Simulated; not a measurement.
# Sb2K4, r2SCAN with spin-orbit coupling: a self-consistent calculation at fixed positions

Program: an electronic-structure code (development build), plane waves with its own PAW datasets. The cell is a known structure type with other elements put in, at an estimated volume. It was generated, and needn't be a real material.

## Input

Lengths are in Å, energies in eV and positions fractional. Keys for the starting density, mixing and convergence are left out.

```yaml
crystal:
  lattice:
    - [0.0, 5.086946, 0.0]
    - [5.086946, 0.0, 0.0]
    - [2.543473, 2.543473, -8.888598]
  atoms:
    - { symbol: Sb, position: [0.1322, 0.1322, 0.7356] }
    - { symbol: K, position: [0.658, 0.658, 0.684] }
    - { symbol: K, position: [0.3238, 0.3238, 0.3524] }
    - { symbol: K, position: [0.5, 0.0, 0.0] }
    - { symbol: K, position: [0.0, 0.5, 0.0] }
    - { symbol: Sb, position: [0.8549, 0.8549, 0.2902] }
kpoints:
  mp_grid: { grid: [4, 4, 2], shift: [0.0, 0.0, 0.0] }
magnetization:
  noncollinear: true
  spin_orbit: true
scf:
  occupations: { method: fermi_dirac }
hamiltonian:
  pseudopotentials: { kind: paw_fr }
  xc: r2scan
basis:
  ecutwfc: 500
```

## Result

- Free energy: -19146.0973 eV per cell, -3191.0162 eV per atom (its zero depends on the PAW datasets)
- Energy extrapolated to zero smearing: -19145.9829 eV per cell
- Valence electrons: 66
- k-points at the start of the run: 14
- Spin: spinor wavefunctions, with every site's spin moment under 0.01 μB

Electrons near each atom are the smooth valence density's integral over a sphere (radii in Å: Sb 1.40, K 1.40). The spheres may overlap, only waves up to 11 Å⁻¹ are summed, and the values aren't ionic charges.

| Atom | Electrons |
|---|---|
| Sb 1 | 13.10 |
| K 2 | 7.84 |
| K 3 | 7.84 |
| K 4 | 7.87 |
| K 5 | 7.87 |
| Sb 6 | 13.05 |

Long-wave Fourier components of the smooth valence density, as its integral over the cell times exp(-iG·r), in electrons:

| h k l | d, Å | Re | Im |
|---|---|---|---|
| 0 0 1 | 8.889 | 3.22 | 1.35 |
| 0 1 0 | 4.891 | 9.03 | 0.23 |
| 0 1 1 | 4.891 | 9.03 | -0.23 |
| 1 0 0 | 4.891 | 9.03 | 0.23 |
| 1 0 1 | 4.891 | 9.03 | -0.23 |
| 0 0 2 | 4.444 | -15.0 | 5.00 |
| 0 1 2 | 3.860 | -6.18 | 0.17 |
| 0 1 -1 | 3.860 | -6.18 | -0.17 |
| 1 0 2 | 3.860 | -6.18 | 0.17 |
| 1 0 -1 | 3.860 | -6.18 | -0.17 |
| 1 1 1 | 3.597 | 20.3 | 0.00 |
| 1 -1 0 | 3.597 | 20.3 | 0.00 |
| 1 1 0 | 3.334 | -19.8 | -0.91 |
| 1 1 2 | 3.334 | -19.8 | 0.91 |

A later search on this cell and these settings reached a state 7.3 meV per atom lower, so the state above isn't the ground state.
